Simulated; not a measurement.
# HoAu2Si2, a composed functional +U: a self-consistent calculation at fixed positions

Program: an electronic-structure code (development build), plane waves with its own PAW datasets. The cell is a known structure type with other elements put in, at an estimated volume. It was generated, and needn't be a real material.

## Input

Lengths are in Å, energies in eV and positions fractional. Keys for the starting density, mixing and convergence are left out.

```yaml
crystal:
  lattice:
    - [0.0, 4.230641, 0.0]
    - [4.230641, 0.0, 0.0]
    - [2.11532, 2.11532, -5.073087]
  atoms:
    - { symbol: Ho, position: [0.0, 0.0, 0.0] }
    - { symbol: Au, position: [0.75, 0.25, 0.5] }
    - { symbol: Au, position: [0.25, 0.75, 0.5] }
    - { symbol: Si, position: [0.3312, 0.3312, 0.3376] }
    - { symbol: Si, position: [0.6688, 0.6688, 0.6624] }
kpoints:
  mp_grid: { grid: [5, 5, 4], shift: [0.5, 0.5, 0.5] }
magnetization:
  spin_polarized: false
scf:
  occupations: { method: fermi_dirac }
hamiltonian:
  pseudopotentials: { kind: paw }
  xc:
    exchange: { pbe: { weight: 1.0, kappa: 0.64, mu: 0.1346 } }
    correlation: pbesol
  hubbard:
    projectors: all-electron-ortho-atomic
    sites: [{ species: Ho, l: f, u_eff: 4.33 }]
basis:
  ecutwfc: 420
```

## Result

- Free energy: -38507.4171 eV per cell, -7701.4834 eV per atom (its zero depends on the PAW datasets)
- Energy extrapolated to zero smearing: -38507.3299 eV per cell
- Valence electrons: 67
- k-points at the start of the run: 50 (the crystal's symmetry wasn't imposed)
- Spin: not polarised

Electrons near each atom are the smooth valence density's integral over a sphere (radii in Å: Ho 1.40, Au 1.40, Si 1.40). The spheres may overlap, only waves up to 11 Å⁻¹ are summed, and the values aren't ionic charges.

| Atom | Electrons |
|---|---|
| Ho 1 | 18.89 |
| Au 2 | 18.57 |
| Au 3 | 18.57 |
| Si 4 | 4.28 |
| Si 5 | 4.28 |

Eigenvalues of the Hubbard occupation matrices (for one spin):

- Ho 1 4f: 0.01 0.34 0.99 0.99 1.00 1.00 1.00

Long-wave Fourier components of the smooth valence density, as its integral over the cell times exp(-iG·r), in electrons:

| h k l | d, Å | Re | Im |
|---|---|---|---|
| 0 0 1 | 5.073 | -16.7 | 0.00 |
| 0 1 0 | 3.905 | 13.9 | 0.00 |
| 1 0 0 | 3.905 | 13.9 | 0.00 |
| 0 1 1 | 3.905 | 13.9 | 0.00 |
| 1 0 1 | 3.905 | 13.9 | 0.00 |
| 1 -1 0 | 2.991 | -7.65 | 0.00 |
| 1 1 1 | 2.991 | -7.65 | 0.00 |
| 0 1 -1 | 2.642 | 13.7 | 0.00 |
| 1 0 -1 | 2.642 | 13.7 | 0.00 |
| 0 1 2 | 2.642 | 13.7 | 0.00 |
| 1 0 2 | 2.642 | 13.7 | 0.00 |
| 1 1 0 | 2.577 | 31.5 | 0.00 |
| 1 -1 1 | 2.577 | 31.5 | 0.00 |
| 1 -1 -1 | 2.577 | 31.5 | 0.00 |

This state isn't known to be the ground state.
